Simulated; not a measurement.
# FeSi3, PBE: a self-consistent calculation at fixed positions

Program: an electronic-structure code (development build), plane waves with its own PAW datasets. The cell is a known structure type with other elements put in, at an estimated volume. It was generated, and needn't be a real material.

## Input

Lengths are in Å, energies in eV and positions fractional. Keys for the starting density, mixing and convergence are left out.

```yaml
crystal:
  lattice:
    - [3.8137569, 0.0, 0.0]
    - [0.0, 3.8137569, 0.0]
    - [0.0, 0.0, 3.8137569]
  atoms:
    - { symbol: Fe, position: [0.0, 0.0, 0.0] }
    - { symbol: Si, position: [0.0, 0.5, 0.5] }
    - { symbol: Si, position: [0.5, 0.0, 0.5] }
    - { symbol: Si, position: [0.5, 0.5, 0.0] }
kpoints:
  mp_grid: { grid: [5, 5, 5], shift: [0.0, 0.0, 0.0] }
magnetization:
  spin_polarized: false
scf:
  occupations: { method: fermi_dirac, width: 0.0665 }
  lower_state_search: "off"
hamiltonian:
  pseudopotentials: { kind: paw }
  xc: pbe
basis:
  ecutwfc: 420
```

## Result

- Free energy: -6386.3374 eV per cell, -1596.5843 eV per atom (its zero depends on the PAW datasets)
- Energy extrapolated to zero smearing: -6386.3030 eV per cell
- Valence electrons: 28
- k-points at the start of the run: 10
- Spin: not polarised

Electrons near each atom are the smooth valence density's integral over a sphere (radii in Å: Fe 1.40, Si 1.40). The spheres may overlap, only waves up to 11 Å⁻¹ are summed, and the values aren't ionic charges.

| Atom | Electrons |
|---|---|
| Fe 1 | 15.73 |
| Si 2 | 3.41 |
| Si 3 | 3.41 |
| Si 4 | 3.41 |

Long-wave Fourier components of the smooth valence density, as its integral over the cell times exp(-iG·r), in electrons:

| h k l | d, Å | Re | Im |
|---|---|---|---|
| 0 0 1 | 3.814 | 11.1 | 0.00 |
| 0 1 0 | 3.814 | 11.1 | 0.00 |
| 1 0 0 | 3.814 | 11.1 | 0.00 |
| 0 1 1 | 2.697 | 10.0 | 0.00 |
| 0 1 -1 | 2.697 | 10.0 | 0.00 |
| 1 0 1 | 2.697 | 10.0 | 0.00 |
| 1 0 -1 | 2.697 | 10.0 | 0.00 |
| 1 1 0 | 2.697 | 10.0 | 0.00 |
| 1 -1 0 | 2.697 | 10.0 | 0.00 |
| 1 1 1 | 2.202 | 9.71 | 0.00 |
| 1 1 -1 | 2.202 | 9.71 | 0.00 |
| 1 -1 1 | 2.202 | 9.71 | 0.00 |
| 1 -1 -1 | 2.202 | 9.71 | 0.00 |
| 0 0 2 | 1.907 | 7.77 | 0.00 |

This state isn't known to be the ground state.
